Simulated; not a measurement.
# FeF4, a composed functional: a self-consistent calculation at fixed positions

Program: an electronic-structure code (development build), plane waves with its own PAW datasets. The cell is a known structure type with other elements put in, at an estimated volume. It was generated, and needn't be a real material.

## Input

Lengths are in Å, energies in eV and positions fractional. Keys for the starting density, mixing and convergence are left out.

```yaml
crystal:
  lattice:
    - [0.0, 4.004694, 0.0]
    - [4.004694, 0.0, 0.0]
    - [2.002347, 2.002347, -3.98505]
  atoms:
    - { symbol: Fe, position: [0.0, 0.0, 0.0], spin: 4.0 }
    - { symbol: F, position: [0.5, 0.0, 0.0] }
    - { symbol: F, position: [0.0, 0.5, 0.0] }
    - { symbol: F, position: [0.2277, 0.2277, 0.5446] }
    - { symbol: F, position: [0.7723, 0.7723, 0.4554] }
kpoints:
  mp_grid: { grid: [5, 5, 5], shift: [0, 0, 0] }
magnetization:
  spin_polarized: true
scf:
  occupations: { method: fermi_dirac }
hamiltonian:
  pseudopotentials: { kind: paw }
  xc: { preset: r2scan0, exx: 0.287 }
basis:
  ecutwfc: 500
```

## Result

- Free energy: -7718.9617 eV per cell, -1543.7923 eV per atom (its zero depends on the PAW datasets)
- Energy extrapolated to zero smearing: -7718.9617 eV per cell
- Valence electrons: 44
- k-points at the start of the run: 18
- Spin: collinear
- Total spin moment of the cell: about 4.0 μB

Electrons near each atom are the smooth valence density's integral over a sphere (radii in Å: Fe 1.40, F 0.96). The spheres may overlap, only waves up to 11 Å⁻¹ are summed, and the values aren't ionic charges. The spin moments are the program's own, from other spheres that don't overlap.

| Atom | Electrons | Spin moment, μB |
|---|---|---|
| Fe 1 | 15.82 | 3.71 |
| F 2 | 6.74 | 0.07 |
| F 3 | 6.74 | 0.07 |
| F 4 | 6.65 | -0.10 |
| F 5 | 6.65 | -0.10 |

Long-wave Fourier components of the smooth valence density, as its integral over the cell times exp(-iG·r), in electrons:

| h k l | d, Å | Re | Im |
|---|---|---|---|
| 0 0 1 | 3.985 | 12.8 | 0.00 |
| 0 1 0 | 3.578 | 13.5 | 0.00 |
| 0 1 1 | 3.578 | 13.5 | 0.00 |
| 1 0 0 | 3.578 | 13.5 | 0.00 |
| 1 0 1 | 3.578 | 13.5 | 0.00 |
| 1 1 1 | 2.832 | 10.4 | 0.00 |
| 1 -1 0 | 2.832 | 10.4 | 0.00 |
| 1 1 0 | 2.308 | -8.62 | 0.00 |
| 1 1 2 | 2.308 | -8.62 | 0.00 |
| 1 -1 1 | 2.308 | -8.62 | 0.00 |
| 1 -1 -1 | 2.308 | -8.62 | 0.00 |
| 0 1 2 | 2.214 | 5.26 | 0.00 |
| 0 1 -1 | 2.214 | 5.26 | 0.00 |
| 1 0 2 | 2.214 | 5.26 | 0.00 |

This state isn't known to be the ground state. A hybrid can settle in a wrong state on a partly filled d or f shell, so these values are doubtful.
